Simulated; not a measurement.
# NiKCs2F6, PBE: a self-consistent calculation at fixed positions

Program: an electronic-structure code (development build), plane waves with its own PAW datasets. The cell is a known structure type with other elements put in, at an estimated volume. It was generated, and needn't be a real material.

## Input

Lengths are in Å, energies in eV and positions fractional. Keys for the starting density, mixing and convergence are left out.

```yaml
crystal:
  lattice:
    - [0.0, 4.542737, 4.542737]
    - [4.542737, 0.0, 4.542737]
    - [4.542737, 4.542737, 0.0]
  atoms:
    - { symbol: Ni, position: [0.0, 0.0, 0.0] }
    - { symbol: K, position: [0.5, 0.5, 0.5] }
    - { symbol: Cs, position: [0.25, 0.25, 0.25] }
    - { symbol: Cs, position: [0.75, 0.75, 0.75] }
    - { symbol: F, position: [0.213, 0.213, 0.787] }
    - { symbol: F, position: [0.787, 0.787, 0.213] }
    - { symbol: F, position: [0.787, 0.213, 0.213] }
    - { symbol: F, position: [0.213, 0.787, 0.787] }
    - { symbol: F, position: [0.213, 0.787, 0.213] }
    - { symbol: F, position: [0.787, 0.213, 0.787] }
kpoints:
  mp_grid: { grid: [4, 4, 4], shift: [0.0, 0.0, 0.0] }
magnetization:
  spin_polarized: false
scf:
  occupations: { method: fermi_dirac }
  lower_state_search: "off"
hamiltonian:
  pseudopotentials: { kind: paw }
  xc: pbe
basis:
  ecutwfc: 420
```

## Result

- Free energy: -23576.2944 eV per cell, -2357.6294 eV per atom (its zero depends on the PAW datasets)
- Energy extrapolated to zero smearing: -23576.1848 eV per cell
- Valence electrons: 87
- k-points at the start of the run: 8
- Spin: not polarised

Electrons near each atom are the smooth valence density's integral over a sphere (radii in Å: Ni 1.38, K 1.40, Cs 1.40, F 0.96). The spheres may overlap, only waves up to 11 Å⁻¹ are summed, and the values aren't ionic charges.

| Atom | Electrons |
|---|---|
| Ni 1 | 18.11 |
| K 2 | 7.85 |
| Cs 3 | 6.69 |
| Cs 4 | 6.69 |
| F 5 | 6.67 |
| F 6 | 6.67 |
| F 7 | 6.67 |
| F 8 | 6.67 |
| F 9 | 6.67 |
| F 10 | 6.67 |

Long-wave Fourier components of the smooth valence density, as its integral over the cell times exp(-iG·r), in electrons:

| h k l | d, Å | Re | Im |
|---|---|---|---|
| 0 0 1 | 5.245 | 17.9 | 0.00 |
| 0 1 0 | 5.245 | 17.9 | 0.00 |
| 1 0 0 | 5.245 | 17.9 | 0.00 |
| 1 1 1 | 5.245 | 17.9 | 0.00 |
| 0 1 1 | 4.543 | 25.5 | 0.00 |
| 1 0 1 | 4.543 | 25.5 | 0.00 |
| 1 1 0 | 4.543 | 25.5 | 0.00 |
| 1 2 1 | 3.212 | 16.9 | 0.00 |
| 2 1 1 | 3.212 | 16.9 | 0.00 |
| 0 1 -1 | 3.212 | 16.9 | 0.00 |
| 1 0 -1 | 3.212 | 16.9 | 0.00 |
| 1 1 2 | 3.212 | 16.9 | 0.00 |
| 1 -1 0 | 3.212 | 16.9 | 0.00 |
| 0 1 2 | 2.739 | 6.19 | 0.00 |

This state isn't known to be the ground state.
